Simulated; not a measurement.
# ScPd, a composed functional: a self-consistent calculation at fixed positions

Program: an electronic-structure code (development build), plane waves with its own PAW datasets. The cell is a known structure type with other elements put in, at an estimated volume. It was generated, and needn't be a real material.

## Input

Lengths are in Å, energies in eV and positions fractional. Keys for the starting density, mixing and convergence are left out.

```yaml
crystal:
  lattice:
    - [0.0, 2.334099, 2.334099]
    - [2.334099, 0.0, 2.334099]
    - [2.334099, 2.334099, 0.0]
  atoms:
    - { symbol: Sc, position: [0.0, 0.0, 0.0] }
    - { symbol: Pd, position: [0.5, 0.5, 0.5] }
kpoints:
  mp_grid: { grid: [7, 7, 7], shift: [0.0, 0.0, 0.0] }
magnetization:
  spin_polarized: false
scf:
  occupations: { method: cold, width: 0.0157 }
  lower_state_search: "off"
hamiltonian:
  pseudopotentials: { kind: paw }
  xc:
    exchange: { pbe: { weight: 1.0, kappa: 1.146, mu: 0.152 } }
    correlation: pbe
basis:
  ecutwfc: 420
```

## Result

- Free energy: -9038.9350 eV per cell, -4519.4675 eV per atom (its zero depends on the PAW datasets)
- Energy extrapolated to zero smearing: -9038.9350 eV per cell
- Valence electrons: 29
- k-points at the start of the run: 20
- Spin: not polarised

Electrons near each atom are the smooth valence density's integral over a sphere (radii in Å: Sc 1.40, Pd 1.40). The spheres may overlap, only waves up to 11 Å⁻¹ are summed, and the values aren't ionic charges.

| Atom | Electrons |
|---|---|
| Sc 1 | 10.98 |
| Pd 2 | 18.17 |

Long-wave Fourier components of the smooth valence density, as the integral over the cell of the density times exp(-iG·r), in electrons:

| h k l | d, Å | Re | Im |
|---|---|---|---|
| 0 0 1 | 2.695 | -4.78 | 0.00 |
| 0 1 0 | 2.695 | -4.78 | 0.00 |
| 1 0 0 | 2.695 | -4.78 | 0.00 |
| 1 1 1 | 2.695 | -4.78 | 0.00 |
| 0 1 1 | 2.334 | 14.1 | 0.00 |
| 1 0 1 | 2.334 | 14.1 | 0.00 |
| 1 1 0 | 2.334 | 14.1 | 0.00 |
| 0 1 -1 | 1.651 | 8.19 | 0.00 |
| 1 0 -1 | 1.651 | 8.19 | 0.00 |
| 1 1 2 | 1.651 | 8.19 | 0.00 |
| 1 -1 0 | 1.651 | 8.19 | 0.00 |
| 1 2 1 | 1.651 | 8.19 | 0.00 |
| 2 1 1 | 1.651 | 8.19 | 0.00 |
| 0 1 2 | 1.407 | -1.50 | 0.00 |

This state isn't known to be the ground state.
